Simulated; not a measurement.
# Ce2Cl2O4H4, a composed functional: a self-consistent calculation at fixed positions

Program: an electronic-structure code (development build), plane waves with its own PAW datasets. The cell is a known structure type with other elements put in, then strained and with its atoms displaced. It was generated, and needn't be a real material.

## Input

Lengths are in Å, energies in eV and positions fractional. Keys for the starting density, mixing and convergence are left out.

```yaml
crystal:
  lattice:
    - [6.412644, 0.012785, 0.001478]
    - [0.007525, 3.757932, 0.004586]
    - [-2.118474, 0.003687, 6.494876]
  atoms:
    - { symbol: Ce, position: [0.289495, 0.246558, 0.112043] }
    - { symbol: Ce, position: [0.714205, 0.749599, 0.882653] }
    - { symbol: Cl, position: [0.238098, 0.749532, 0.427267] }
    - { symbol: Cl, position: [0.762921, 0.240659, 0.565258] }
    - { symbol: O, position: [0.104367, 0.750864, 0.909864] }
    - { symbol: O, position: [0.897182, 0.251719, 0.089698] }
    - { symbol: H, position: [0.124503, 0.749157, 0.768474] }
    - { symbol: H, position: [0.877012, 0.250418, 0.231394] }
    - { symbol: O, position: [0.556703, 0.75217, 0.164472] }
    - { symbol: O, position: [0.448813, 0.245005, 0.833026] }
    - { symbol: H, position: [0.666771, 0.749281, 0.30162] }
    - { symbol: H, position: [0.332094, 0.245172, 0.698411] }
kpoints:
  mp_grid: { grid: [3, 5, 3], shift: [0.5, 0.5, 0.5] }
magnetization:
  spin_polarized: false
scf:
  occupations: { method: fermi_dirac, width: 0.0229 }
  lower_state_search: "off"
hamiltonian:
  pseudopotentials: { kind: paw }
  xc:
    exchange: { pbe: { weight: 1.0, kappa: 0.962, mu: 0.2435 } }
    correlation: lda
basis:
  ecutwfc: 420
```

## Result

- Free energy: -17939.2024 eV per cell, -1494.9335 eV per atom (its zero depends on the PAW datasets)
- Energy extrapolated to zero smearing: -17939.1652 eV per cell
- Valence electrons: 66
- k-points at the start of the run: 23
- Spin: not polarised

Electrons near each atom are the smooth valence density's integral over a sphere (radii in Å: Ce 1.40, Cl 1.28, O 0.95, H 0.66). The spheres may overlap, only waves up to 11 Å⁻¹ are summed, and the values aren't ionic charges.

| Atom | Electrons |
|---|---|
| Ce 1 | 9.33 |
| Ce 2 | 9.32 |
| Cl 3 | 6.30 |
| Cl 4 | 6.30 |
| O 5 | 5.89 |
| O 6 | 5.89 |
| H 7 | 0.94 |
| H 8 | 0.94 |
| O 9 | 5.91 |
| O 10 | 5.90 |
| H 11 | 1.02 |
| H 12 | 1.00 |

Long-wave Fourier components of the smooth valence density, as its integral over the cell times exp(-iG·r), in electrons:

| h k l | d, Å | Re | Im |
|---|---|---|---|
| 0 0 1 | 6.495 | 18.1 | 0.02 |
| 1 0 0 | 6.097 | -4.68 | 0.19 |
| 1 0 -1 | 5.349 | 5.30 | -0.13 |
| 1 0 1 | 3.885 | -4.87 | -0.17 |
| 0 1 0 | 3.758 | 0.59 | 0.01 |
| 1 0 -2 | 3.326 | 3.98 | -0.20 |
| 0 1 1 | 3.256 | -0.49 | 0.17 |
| 0 1 -1 | 3.249 | 0.39 | -0.14 |
| 0 0 2 | 3.248 | 4.01 | 0.21 |
| 1 1 0 | 3.206 | -0.04 | 0.14 |
| 1 -1 0 | 3.193 | -0.45 | -0.07 |
| 2 0 -1 | 3.162 | 3.63 | -0.16 |
| 1 1 -1 | 3.078 | 0.75 | -0.10 |
| 1 -1 -1 | 3.072 | -0.90 | -0.54 |

This state isn't known to be the ground state.
